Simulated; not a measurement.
# DyRu2Si2, r2SCAN: a self-consistent calculation at fixed positions

Program: an electronic-structure code (development build), plane waves with its own PAW datasets. The cell matches entry 1527149 of the Crystallography Open Database, at 0.962 times its volume per atom.

## Input

Lengths are in Å, energies in eV and positions fractional. Keys for the starting density, mixing and convergence are left out.

```yaml
crystal:
  lattice:
    - [-2.03922569, 2.03922569, 4.64021339]
    - [2.03922569, -2.03922569, 4.64021339]
    - [2.03922569, 2.03922569, -4.64021339]
  atoms:
    - { symbol: Dy, position: [0.0, 0.0, 0.0], spin: 5.0 }
    - { symbol: Ru, position: [0.75, 0.25, 0.5], spin: 2.0 }
    - { symbol: Ru, position: [0.25, 0.75, 0.5], spin: 2.0 }
    - { symbol: Si, position: [0.354, 0.354, 0.0] }
    - { symbol: Si, position: [0.646, 0.646, 0.0] }
kpoints:
  mp_grid: { grid: [5, 5, 6], shift: [0.0, 0.0, 0.5] }
magnetization:
  spin_polarized: true
scf:
  occupations: { method: cold, width: 0.1253 }
hamiltonian:
  pseudopotentials: { kind: paw }
  xc: r2scan
basis:
  ecutwfc: 500
```

## Result

- Free energy: -23681.8003 eV per cell, -4736.3601 eV per atom (its zero depends on the PAW datasets)
- Energy extrapolated to zero smearing: -23681.7997 eV per cell
- Valence electrons: 60
- k-points at the start of the run: 75 (the crystal's symmetry wasn't imposed)
- Spin: collinear
- Total spin moment of the cell: about 4.9 μB

Electrons near each atom are the smooth valence density's integral over a sphere (radii in Å: Dy 1.40, Ru 1.40, Si 1.40). The spheres may overlap, only waves up to 11 Å⁻¹ are summed, and the values aren't ionic charges. The spin moments are the program's own, from other spheres that don't overlap.

| Atom | Electrons | Spin moment, μB |
|---|---|---|
| Dy 1 | 17.80 | 4.86 |
| Ru 2 | 15.90 | 0.00 |
| Ru 3 | 15.90 | 0.00 |
| Si 4 | 4.45 | -0.01 |
| Si 5 | 4.45 | -0.01 |

Long-wave Fourier components of the smooth valence density, as its integral over the cell times exp(-iG·r), in electrons:

| h k l | d, Å | Re | Im |
|---|---|---|---|
| 1 1 -1 | 4.640 | -11.1 | 0.00 |
| 0 1 0 | 3.734 | 12.2 | 0.00 |
| 0 1 -1 | 3.734 | 12.2 | 0.00 |
| 1 0 0 | 3.734 | 12.2 | 0.00 |
| 1 0 -1 | 3.734 | 12.2 | 0.00 |
| 0 0 1 | 2.884 | -4.63 | 0.00 |
| 1 -1 0 | 2.884 | -4.64 | 0.00 |
| 1 2 -2 | 2.465 | 11.7 | 0.00 |
| 1 2 -1 | 2.465 | 11.7 | 0.00 |
| 2 1 -2 | 2.465 | 11.7 | 0.00 |
| 2 1 -1 | 2.465 | 11.7 | 0.00 |
| 0 2 -1 | 2.449 | 25.9 | 0.00 |
| 1 1 0 | 2.449 | 25.9 | 0.00 |
| 1 1 -2 | 2.449 | 25.9 | 0.00 |

This state isn't known to be the ground state. An open f shell has many self-consistent states, and a run often ends in a higher one.
